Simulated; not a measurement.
# MgSe, Hartree-Fock: a self-consistent calculation at fixed positions

Program: an electronic-structure code (development build), plane waves with its own PAW datasets. The cell is strained, with displaced atoms. It was generated, and needn't be a real material.

## Input

Lengths are in Å, energies in eV and positions fractional. Keys for the starting density, mixing and convergence are left out.

```yaml
crystal:
  lattice:
    - [0.013285, 2.729681, 2.737429]
    - [2.710879, 0.027219, 2.723495]
    - [2.743875, 2.748743, -0.005777]
  atoms:
    - { symbol: Mg, position: [0.933005, 0.026881, 0.012469] }
    - { symbol: Se, position: [0.517322, 0.533029, 0.48497] }
kpoints:
  mp_grid: { grid: [4, 4, 3], shift: [0, 0, 0] }
magnetization:
  spin_polarized: false
scf:
  occupations: { method: fermi_dirac }
hamiltonian:
  pseudopotentials: { kind: paw }
  xc: hf
basis:
  ecutwfc: 420
```

## Result

The hybrid ran on the mesh above. Its free energy and density were then corrected to a 6×6×6 mesh, by adding the change that a PBE run showed between the two meshes.

- Free energy: -7346.3862 eV per cell, -3673.1931 eV per atom (its zero depends on the PAW datasets)
- Valence electrons: 26
- k-points at the start of the run: 26
- Spin: not polarised

Electrons near each atom are the smooth valence density's integral over a sphere (radii in Å: Mg 1.40, Se 1.40). The spheres may overlap, only waves up to 11 Å⁻¹ are summed, and the values aren't ionic charges.

| Atom | Electrons |
|---|---|
| Mg 1 | 8.90 |
| Se 2 | 15.32 |

Long-wave Fourier components of the smooth valence density, as its integral over the cell times exp(-iG·r), in electrons:

| h k l | d, Å | Re | Im |
|---|---|---|---|
| 0 0 1 | 3.171 | -4.17 | -1.66 |
| 1 1 1 | 3.162 | -4.01 | 3.81 |
| 1 0 0 | 3.141 | -4.72 | 4.24 |
| 0 1 0 | 3.120 | -3.99 | 1.13 |
| 1 1 0 | 2.733 | 16.3 | -1.47 |
| 1 0 1 | 2.725 | 16.6 | 2.14 |
| 0 1 1 | 2.720 | 16.7 | -2.81 |
| 1 1 2 | 1.942 | 13.1 | -0.41 |
| 1 0 -1 | 1.935 | 12.2 | 1.22 |
| 2 1 1 | 1.933 | 11.7 | 0.77 |
| 0 1 -1 | 1.927 | 12.7 | -2.71 |
| 1 2 1 | 1.921 | 12.4 | -3.04 |
| 1 -1 0 | 1.909 | 12.0 | 3.85 |
| 0 1 2 | 1.652 | -1.45 | -1.51 |

This state isn't known to be the ground state.
